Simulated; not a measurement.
# TbO2, LDA +U with spin-orbit coupling: a self-consistent calculation at fixed positions

Program: an electronic-structure code (development build), plane waves with its own PAW datasets. The cell is a known structure type with other elements put in, at an estimated volume. It was generated, and needn't be a real material.

## Input

Lengths are in Å, energies in eV and positions fractional. Keys for the starting density, mixing and convergence are left out.

```yaml
crystal:
  lattice:
    - [0.0, 2.57719013, 2.57719013]
    - [2.57719013, 0.0, 2.57719013]
    - [2.57719013, 2.57719013, 0.0]
  atoms:
    - { symbol: Tb, position: [0.988503809, 0.990171871, 0.005630181] }
    - { symbol: O, position: [0.24801207, 0.260604424, 0.247348045] }
    - { symbol: O, position: [0.760157402, 0.749006285, 0.73470479] }
kpoints:
  mp_grid: { grid: [6, 6, 6], shift: [0.0, 0.0, 0.0] }
magnetization:
  noncollinear: true
  spin_orbit: true
scf:
  occupations: { method: fermi_dirac }
hamiltonian:
  pseudopotentials: { kind: paw_fr }
  xc: lda
  hubbard:
    projectors: all-electron-ortho-atomic
    sites: [{ species: Tb, l: f, u_eff: 4.64 }]
basis:
  ecutwfc: 420
```

## Result

- Free energy: -10852.7300 eV per cell, -3617.5767 eV per atom (its zero depends on the PAW datasets)
- Energy extrapolated to zero smearing: -10852.6688 eV per cell
- Valence electrons: 31
- k-points at the start of the run: 112
- Spin: spinor wavefunctions, with every site's spin moment under 0.01 μB

Electrons near each atom are the smooth valence density's integral over a sphere (radii in Å: Tb 1.40, O 0.95). The spheres may overlap, only waves up to 11 Å⁻¹ are summed, and the values aren't ionic charges.

| Atom | Electrons |
|---|---|
| Tb 1 | 17.23 |
| O 2 | 5.68 |
| O 3 | 5.68 |

Eigenvalues of the Hubbard occupation matrices (spin and orbital together):

- Tb 1 4f: 0.02 0.02 0.03 0.03 0.05 0.05 0.95 0.95 0.99 0.99 0.99 0.99 1.00 1.00

Long-wave Fourier components of the smooth valence density, as its integral over the cell times exp(-iG·r), in electrons:

| h k l | d, Å | Re | Im |
|---|---|---|---|
| 0 0 1 | 2.976 | 11.1 | -0.42 |
| 0 1 0 | 2.976 | 11.1 | 0.71 |
| 1 0 0 | 2.976 | 11.8 | 0.82 |
| 1 1 1 | 2.976 | 11.8 | 1.13 |
| 0 1 1 | 2.577 | 2.13 | 0.06 |
| 1 0 1 | 2.577 | 2.11 | 0.13 |
| 1 1 0 | 2.577 | 2.04 | 1.81 |
| 0 1 -1 | 1.822 | 11.8 | 0.18 |
| 1 0 -1 | 1.822 | 11.7 | 0.27 |
| 1 1 2 | 1.822 | 11.8 | 0.71 |
| 1 2 1 | 1.822 | 11.7 | 0.89 |
| 1 -1 0 | 1.822 | 11.8 | 0.09 |
| 2 1 1 | 1.822 | 11.7 | 0.98 |
| 0 1 2 | 1.554 | 5.37 | 0.01 |

A later search on this cell and these settings reached a lower state, so the state above isn't the ground state. An open f shell has many self-consistent states, and a run often ends in a higher one.
